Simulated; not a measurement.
# InNGd3, PBE: a self-consistent calculation at fixed positions

Program: an electronic-structure code (development build), plane waves with its own PAW datasets. The cell is disordered. It was generated, and needn't be a real material.

## Input

Lengths are in Å, energies in eV and positions fractional. Keys for the starting density, mixing and convergence are left out.

```yaml
crystal:
  lattice:
    - [5.460292, 0.129746, 0.339904]
    - [-0.987133, 5.066152, 0.384058]
    - [0.825524, 0.127702, 4.409036]
  atoms:
    - { symbol: In, position: [0.212913, 0.824836, 0.263817] }
    - { symbol: "N", position: [0.913762, 0.690111, 0.685347] }
    - { symbol: Gd, position: [0.127628, 0.292333, 0.580279] }
    - { symbol: Gd, position: [0.561041, 0.95096, 0.658475] }
    - { symbol: Gd, position: [0.728196, 0.50313, 0.231641] }
kpoints:
  mp_grid: { grid: [4, 4, 4], shift: [0.5, 0.0, 0.5] }
magnetization:
  spin_polarized: false
scf:
  occupations: { method: fermi_dirac }
  lower_state_search: "off"
hamiltonian:
  pseudopotentials: { kind: paw }
  xc: pbe
basis:
  ecutwfc: 420
```

## Result

- Free energy: -33957.8527 eV per cell, -6791.5705 eV per atom (its zero depends on the PAW datasets)
- Energy extrapolated to zero smearing: -33956.7309 eV per cell
- Valence electrons: 72
- k-points at the start of the run: 32
- Spin: not polarised

Electrons near each atom are the smooth valence density's integral over a sphere (radii in Å: In 1.40, N 1.02, Gd 1.40). The spheres may overlap, only waves up to 11 Å⁻¹ are summed, and the values aren't ionic charges.

| Atom | Electrons |
|---|---|
| In 1 | 11.81 |
| N 2 | 4.68 |
| Gd 3 | 15.98 |
| Gd 4 | 16.00 |
| Gd 5 | 15.96 |

Long-wave Fourier components of the smooth valence density, as its integral over the cell times exp(-iG·r), in electrons:

| h k l | d, Å | Re | Im |
|---|---|---|---|
| 1 0 0 | 5.214 | 0.85 | 1.39 |
| 0 1 0 | 5.076 | -1.36 | 4.22 |
| 0 0 1 | 4.324 | -20.0 | -1.49 |
| 1 -1 0 | 4.028 | -7.83 | -3.52 |
| 1 0 1 | 3.857 | -1.02 | 3.92 |
| 0 1 1 | 3.487 | 2.52 | 20.5 |
| 1 1 0 | 3.342 | -15.1 | -15.7 |
| 1 -1 1 | 3.129 | -22.7 | -11.0 |
| 0 1 -1 | 3.126 | -10.5 | -7.71 |
| 1 1 1 | 3.016 | 2.08 | -22.2 |
| 1 0 -1 | 2.970 | -4.14 | 7.68 |
| 1 -1 -1 | 2.794 | 20.9 | -10.8 |
| 2 0 0 | 2.607 | -7.00 | -18.3 |
| 2 0 1 | 2.544 | -2.33 | 31.1 |

This state isn't known to be the ground state.
